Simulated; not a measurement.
# Bi2Ho6Fe, PBE: a self-consistent calculation at fixed positions

Program: an electronic-structure code (development build), plane waves with its own PAW datasets. The cell is a known structure type with other elements put in, at an estimated volume. It was generated, and needn't be a real material.

## Input

Lengths are in Å, energies in eV and positions fractional. Keys for the starting density, mixing and convergence are left out.

```yaml
crystal:
  lattice:
    - [8.214451, 0.0, 0.0]
    - [-4.107226, 7.113928, 0.0]
    - [0.0, 0.0, 4.206287]
  atoms:
    - { symbol: Bi, position: [0.3333, 0.6667, 0.0] }
    - { symbol: Bi, position: [0.6667, 0.3333, 0.0] }
    - { symbol: Ho, position: [0.599, 0.0, 0.5] }
    - { symbol: Ho, position: [0.401, 0.401, 0.5] }
    - { symbol: Ho, position: [0.0, 0.599, 0.5] }
    - { symbol: Fe, position: [0.0, 0.0, 0.5] }
    - { symbol: Ho, position: [0.235, 0.0, 0.0] }
    - { symbol: Ho, position: [0.765, 0.765, 0.0] }
    - { symbol: Ho, position: [0.0, 0.235, 0.0] }
kpoints:
  mp_grid: { grid: [3, 3, 4], shift: [0.0, 0.0, 0.5] }
magnetization:
  spin_polarized: false
scf:
  occupations: { method: fermi_dirac, width: 0.0668 }
  lower_state_search: "off"
hamiltonian:
  pseudopotentials: { kind: paw }
  xc: pbe
basis:
  ecutwfc: 420
```

## Result

- Free energy: -97178.1659 eV per cell, -10797.5740 eV per atom (its zero depends on the PAW datasets)
- Energy extrapolated to zero smearing: -97176.9821 eV per cell
- Valence electrons: 172
- k-points at the start of the run: 8
- Spin: not polarised

Electrons near each atom are the smooth valence density's integral over a sphere (radii in Å: Bi 1.40, Ho 1.40, Fe 1.40). The spheres may overlap, only waves up to 11 Å⁻¹ are summed, and the values aren't ionic charges.

| Atom | Electrons |
|---|---|
| Bi 1 | 13.08 |
| Bi 2 | 13.08 |
| Ho 3 | 18.95 |
| Ho 4 | 18.95 |
| Ho 5 | 18.95 |
| Fe 6 | 15.56 |
| Ho 7 | 19.03 |
| Ho 8 | 19.03 |
| Ho 9 | 19.03 |

Long-wave Fourier components of the smooth valence density, as its integral over the cell times exp(-iG·r), in electrons:

| h k l | d, Å | Re | Im |
|---|---|---|---|
| 1 0 0 | 7.114 | 12.6 | 0.00 |
| 0 1 0 | 7.114 | 12.6 | 0.00 |
| 1 -1 0 | 7.114 | 12.6 | 0.00 |
| 0 0 1 | 4.206 | 7.83 | 0.00 |
| 1 1 0 | 4.107 | 0.37 | 5.02 |
| 2 -1 0 | 4.107 | 0.37 | -5.02 |
| 1 -2 0 | 4.107 | 0.37 | 5.02 |
| 1 0 1 | 3.621 | 5.42 | 0.00 |
| 1 0 -1 | 3.621 | 5.42 | 0.00 |
| 0 1 1 | 3.621 | 5.42 | 0.00 |
| 0 1 -1 | 3.621 | 5.42 | 0.00 |
| 1 -1 1 | 3.621 | 5.40 | 0.00 |
| 1 -1 -1 | 3.621 | 5.40 | 0.00 |
| 2 0 0 | 3.557 | 13.3 | 0.00 |

This state isn't known to be the ground state.
